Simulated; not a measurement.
# In2Sb4S8Br2, a composed functional: a self-consistent calculation at fixed positions

Program: an electronic-structure code (development build), plane waves with its own PAW datasets. The cell is a known structure type with other elements put in, at an estimated volume. It was generated, and needn't be a real material.

## Input

Lengths are in Å, energies in eV and positions fractional. Keys for the starting density, mixing and convergence are left out.

```yaml
crystal:
  lattice:
    - [0.0, 3.832035, 0.0]
    - [9.944905, -1.916017, 0.0]
    - [-4.553284, 1.916017, -10.080664]
  atoms:
    - { symbol: In, position: [0.33726, 0.11451, 0.43999] }
    - { symbol: In, position: [0.66274, 0.88549, 0.56001] }
    - { symbol: Sb, position: [0.04708, 0.31675, 0.22259] }
    - { symbol: Sb, position: [0.95292, 0.68325, 0.77741] }
    - { symbol: Sb, position: [0.29768, 0.68734, 0.09198] }
    - { symbol: Sb, position: [0.70232, 0.31266, 0.90802] }
    - { symbol: S, position: [0.21209, 0.07956, 0.65538] }
    - { symbol: S, position: [0.78791, 0.92044, 0.34462] }
    - { symbol: S, position: [0.67978, 0.50055, 0.14099] }
    - { symbol: S, position: [0.32022, 0.49945, 0.85901] }
    - { symbol: S, position: [0.46155, 0.1378, 0.2147] }
    - { symbol: S, position: [0.53845, 0.8622, 0.7853] }
    - { symbol: S, position: [0.0972, 0.17155, 0.97715] }
    - { symbol: S, position: [0.9028, 0.82845, 0.02285] }
    - { symbol: Br, position: [0.89565, 0.3259, 0.5346] }
    - { symbol: Br, position: [0.10435, 0.6741, 0.4654] }
kpoints:
  mp_grid: { grid: [5, 2, 2], shift: [0.0, 0.0, 0.0] }
magnetization:
  spin_polarized: false
scf:
  occupations: { method: fermi_dirac }
  lower_state_search: "off"
hamiltonian:
  pseudopotentials: { kind: paw }
  xc: { exchange: { rpw86: 0.26, pbe: 0.74 }, correlation: vwn5 }
basis:
  ecutwfc: 420
```

## Result

- Free energy: -50609.9757 eV per cell, -3163.1235 eV per atom (its zero depends on the PAW datasets)
- Energy extrapolated to zero smearing: -50609.9756 eV per cell
- Valence electrons: 148
- k-points at the start of the run: 12
- Spin: not polarised

Electrons near each atom are the smooth valence density's integral over a sphere (radii in Å: In 1.40, Sb 1.40, S 1.32, Br 1.40). The spheres may overlap, only waves up to 11 Å⁻¹ are summed, and the values aren't ionic charges.

| Atom | Electrons |
|---|---|
| In 1 | 11.45 |
| In 2 | 11.45 |
| Sb 3 | 12.97 |
| Sb 4 | 12.97 |
| Sb 5 | 12.95 |
| Sb 6 | 12.95 |
| S 7 | 5.39 |
| S 8 | 5.39 |
| S 9 | 5.37 |
| S 10 | 5.37 |
| S 11 | 5.34 |
| S 12 | 5.34 |
| S 13 | 5.35 |
| S 14 | 5.35 |
| Br 15 | 6.16 |
| Br 16 | 6.16 |

Long-wave Fourier components of the smooth valence density, as its integral over the cell times exp(-iG·r), in electrons:

| h k l | d, Å | Re | Im |
|---|---|---|---|
| 0 0 1 | 10.081 | 7.39 | 0.00 |
| 0 1 0 | 9.063 | 1.34 | 0.00 |
| 0 1 -1 | 8.769 | -10.9 | 0.00 |
| 0 1 1 | 5.677 | -39.7 | 0.00 |
| 0 1 -2 | 5.462 | -3.41 | 0.00 |
| 0 0 2 | 5.040 | 6.82 | 0.00 |
| 0 2 -1 | 4.968 | -13.3 | 0.00 |
| 0 2 0 | 4.532 | -27.0 | 0.00 |
| 0 2 -2 | 4.385 | -0.99 | 0.00 |
| 0 1 2 | 3.792 | 21.7 | 0.00 |
| 1 0 0 | 3.744 | 8.32 | 0.00 |
| 1 -1 1 | 3.744 | 8.32 | 0.00 |
| 0 1 -3 | 3.683 | -20.7 | 0.00 |
| 1 0 1 | 3.631 | -11.4 | 0.00 |

This state isn't known to be the ground state.
